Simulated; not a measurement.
# Ba3As3Na3, r2SCAN: a self-consistent calculation at fixed positions

Program: an electronic-structure code (development build), plane waves with its own PAW datasets. The cell is a known structure type with other elements put in, then strained and with its atoms displaced. It was generated, and needn't be a real material.

## Input

Lengths are in Å, energies in eV and positions fractional. Keys for the starting density, mixing and convergence are left out.

```yaml
crystal:
  lattice:
    - [4.015264, 6.934099, -0.004573]
    - [-3.991813, 6.920559, 0.005851]
    - [-0.006105, 0.000432, 4.663321]
  atoms:
    - { symbol: Ba, position: [0.585348, 0.40934, 0.511759] }
    - { symbol: Ba, position: [0.408667, 0.002853, 0.501695] }
    - { symbol: Ba, position: [0.994634, 0.582882, 0.495953] }
    - { symbol: As, position: [0.99751, 0.998297, 0.483831] }
    - { symbol: As, position: [0.340782, 0.3297, 0.987577] }
    - { symbol: As, position: [0.670369, 0.676206, 0.995754] }
    - { symbol: Na, position: [0.256745, 0.753255, 0.994688] }
    - { symbol: Na, position: [0.7449, 0.997662, 0.002327] }
    - { symbol: Na, position: [0.994214, 0.245312, 0.008766] }
kpoints:
  mp_grid: { grid: [3, 3, 4], shift: [0.5, 0.0, 0.5] }
magnetization:
  spin_polarized: false
scf:
  occupations: { method: gaussian, width: 0.054 }
  lower_state_search: "off"
hamiltonian:
  pseudopotentials: { kind: paw }
  xc: r2scan
basis:
  ecutwfc: 500
```

## Result

- Free energy: -36962.4489 eV per cell, -4106.9388 eV per atom (its zero depends on the PAW datasets)
- Energy extrapolated to zero smearing: -36962.4489 eV per cell
- Valence electrons: 102
- k-points at the start of the run: 18
- Spin: not polarised

Electrons near each atom are the smooth valence density's integral over a sphere (radii in Å: Ba 1.40, As 1.40, Na 1.40). The spheres may overlap, only waves up to 11 Å⁻¹ are summed, and the values aren't ionic charges.

| Atom | Electrons |
|---|---|
| Ba 1 | 7.38 |
| Ba 2 | 7.39 |
| Ba 3 | 7.38 |
| As 4 | 14.06 |
| As 5 | 14.12 |
| As 6 | 14.13 |
| Na 7 | 8.31 |
| Na 8 | 8.34 |
| Na 9 | 8.32 |

Long-wave Fourier components of the smooth valence density, as the integral over the cell of the density times exp(-iG·r), in electrons:

| h k l | d, Å | Re | Im |
|---|---|---|---|
| 1 0 0 | 6.943 | 1.86 | 1.04 |
| 1 1 0 | 6.927 | 1.95 | 0.45 |
| 0 1 0 | 6.922 | 4.14 | 0.05 |
| 0 0 1 | 4.663 | 17.7 | 0.12 |
| 2 1 0 | 4.006 | 21.7 | -7.34 |
| 1 -1 0 | 4.003 | 22.2 | 4.25 |
| 1 2 0 | 3.995 | 22.9 | 2.69 |
| 1 0 -1 | 3.875 | -14.3 | 3.29 |
| 0 1 1 | 3.872 | -11.4 | -1.52 |
| 1 1 1 | 3.869 | -13.8 | -1.13 |
| 1 1 -1 | 3.868 | -12.3 | 1.20 |
| 1 0 1 | 3.867 | -12.8 | -2.20 |
| 0 1 -1 | 3.863 | -11.7 | 2.56 |
| 2 0 0 | 3.471 | 1.65 | 2.19 |

This state isn't known to be the ground state.
